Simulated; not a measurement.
# Zr6Bi6, PBE: a self-consistent calculation at fixed positions

Program: an electronic-structure code (development build), plane waves with its own PAW datasets. The cell is strained, with displaced atoms. It was generated, and needn't be a real material.

## Input

Lengths are in Å, energies in eV and positions fractional. Keys for the starting density, mixing and convergence are left out.

```yaml
crystal:
  lattice:
    - [3.871285, 0.008666, 0.002664]
    - [1.923546, -5.412734, -0.015042]
    - [-0.009891, -0.043557, -14.377105]
  atoms:
    - { symbol: Zr, position: [0.113239, 0.887854, 0.896774] }
    - { symbol: Zr, position: [0.843363, 0.167877, 0.392587] }
    - { symbol: Zr, position: [0.914118, 0.194548, 0.126993] }
    - { symbol: Zr, position: [0.251758, 0.765429, 0.607756] }
    - { symbol: Zr, position: [0.324007, 0.277507, 0.756007] }
    - { symbol: Zr, position: [0.619101, 0.772329, 0.23739] }
    - { symbol: Bi, position: [0.756775, 0.671001, 0.722502] }
    - { symbol: Bi, position: [0.356787, 0.290813, 0.243141] }
    - { symbol: Bi, position: [0.638153, 0.741677, 0.455459] }
    - { symbol: Bi, position: [0.327462, 0.341904, 0.925494] }
    - { symbol: Bi, position: [0.383307, 0.251364, 0.569406] }
    - { symbol: Bi, position: [0.722618, 0.638851, 0.017872] }
kpoints:
  mp_grid: { grid: [5, 4, 2], shift: [0.0, 0.5, 0.0] }
magnetization:
  spin_polarized: false
scf:
  occupations: { method: fermi_dirac }
  lower_state_search: "off"
hamiltonian:
  pseudopotentials: { kind: paw }
  xc: pbe
basis:
  ecutwfc: 420
```

## Result

- Free energy: -99477.5850 eV per cell, -8289.7988 eV per atom (its zero depends on the PAW datasets)
- Energy extrapolated to zero smearing: -99477.4225 eV per cell
- Valence electrons: 162
- k-points at the start of the run: 20
- Spin: not polarised

Electrons near each atom are the smooth valence density's integral over a sphere (radii in Å: Zr 1.40, Bi 1.40). The spheres may overlap, only waves up to 11 Å⁻¹ are summed, and the values aren't ionic charges.

| Atom | Electrons |
|---|---|
| Zr 1 | 9.99 |
| Zr 2 | 9.96 |
| Zr 3 | 10.19 |
| Zr 4 | 10.44 |
| Zr 5 | 10.36 |
| Zr 6 | 9.90 |
| Bi 7 | 13.33 |
| Bi 8 | 13.34 |
| Bi 9 | 13.08 |
| Bi 10 | 13.24 |
| Bi 11 | 13.09 |
| Bi 12 | 13.12 |

Long-wave Fourier components of the smooth valence density, as its integral over the cell times exp(-iG·r), in electrons:

| h k l | d, Å | Re | Im |
|---|---|---|---|
| 0 0 1 | 14.377 | -1.01 | 5.60 |
| 0 0 2 | 7.188 | 1.14 | -2.32 |
| 0 1 0 | 5.417 | -8.19 | -3.47 |
| 0 1 1 | 5.079 | -18.2 | -12.2 |
| 0 1 -1 | 5.059 | 2.07 | 3.04 |
| 0 0 3 | 4.792 | 1.24 | 13.3 |
| 0 1 2 | 4.339 | 1.27 | 13.1 |
| 0 1 -2 | 4.314 | -1.77 | 3.69 |
| 1 0 0 | 3.651 | -17.7 | -0.01 |
| 1 1 0 | 3.640 | -22.3 | -0.98 |
| 0 1 3 | 3.600 | -2.23 | 11.9 |
| 0 0 4 | 3.594 | 12.4 | 16.9 |
| 0 1 -3 | 3.579 | -18.0 | 8.00 |
| 1 0 -1 | 3.541 | -6.14 | -2.83 |

This state isn't known to be the ground state.
